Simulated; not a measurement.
# Lu, HSE06: a self-consistent calculation at fixed positions

Program: an electronic-structure code (development build), plane waves with its own PAW datasets. The system is an isolated atom, molecule or cluster in a periodic box.

## Input

Lengths are in Å, energies in eV and positions fractional. Keys for the starting density, mixing and convergence are left out.

```yaml
crystal:
  lattice:
    - [10.302866, 0.0, 0.0]
    - [0.0, 10.302866, 0.0]
    - [0.0, 0.0, 10.302866]
  atoms:
    - { symbol: Lu, position: [0.5, 0.5, 0.5], spin: 1.0 }
kpoints:
  mp_grid: { grid: [1, 1, 1], shift: [0, 0, 0] }
magnetization:
  spin_polarized: true
scf:
  occupations: { method: fermi_dirac }
hamiltonian:
  pseudopotentials: { kind: paw }
  xc: hse06
basis:
  ecutwfc: 420
```

## Result

- Free energy: -14728.1554 eV per cell, -14728.1554 eV per atom (its zero depends on the PAW datasets)
- Valence electrons: 25
- Spin: collinear
- Total spin moment of the cell: about 1.0 μB

Electrons near each atom are the smooth valence density's integral over a sphere (radii in Å: Lu 1.40). The spheres may overlap, only waves up to 11 Å⁻¹ are summed, and the values aren't ionic charges. The spin moments are the program's own, from other spheres that don't overlap.

| Atom | Electrons | Spin moment, μB |
|---|---|---|
| Lu 1 | 22.71 | 0.99 |

Long-wave Fourier components of the smooth valence density, as its integral over the cell times exp(-iG·r), in electrons:

| h k l | d, Å | Re | Im |
|---|---|---|---|
| 0 0 1 | 10.303 | -23.9 | 0.00 |
| 0 1 0 | 10.303 | -23.9 | 0.00 |
| 1 0 0 | 10.303 | -23.9 | 0.00 |
| 0 1 1 | 7.285 | 22.9 | 0.00 |
| 0 1 -1 | 7.285 | 22.9 | 0.00 |
| 1 0 1 | 7.285 | 22.9 | 0.00 |
| 1 0 -1 | 7.285 | 22.9 | 0.00 |
| 1 1 0 | 7.285 | 22.9 | 0.00 |
| 1 -1 0 | 7.285 | 22.9 | 0.00 |
| 1 1 1 | 5.948 | -22.0 | 0.00 |
| 1 1 -1 | 5.948 | -22.0 | 0.00 |
| 1 -1 1 | 5.948 | -22.0 | 0.00 |
| 1 -1 -1 | 5.948 | -22.0 | 0.00 |
| 0 0 2 | 5.151 | 21.5 | 0.00 |

This state isn't known to be the ground state.
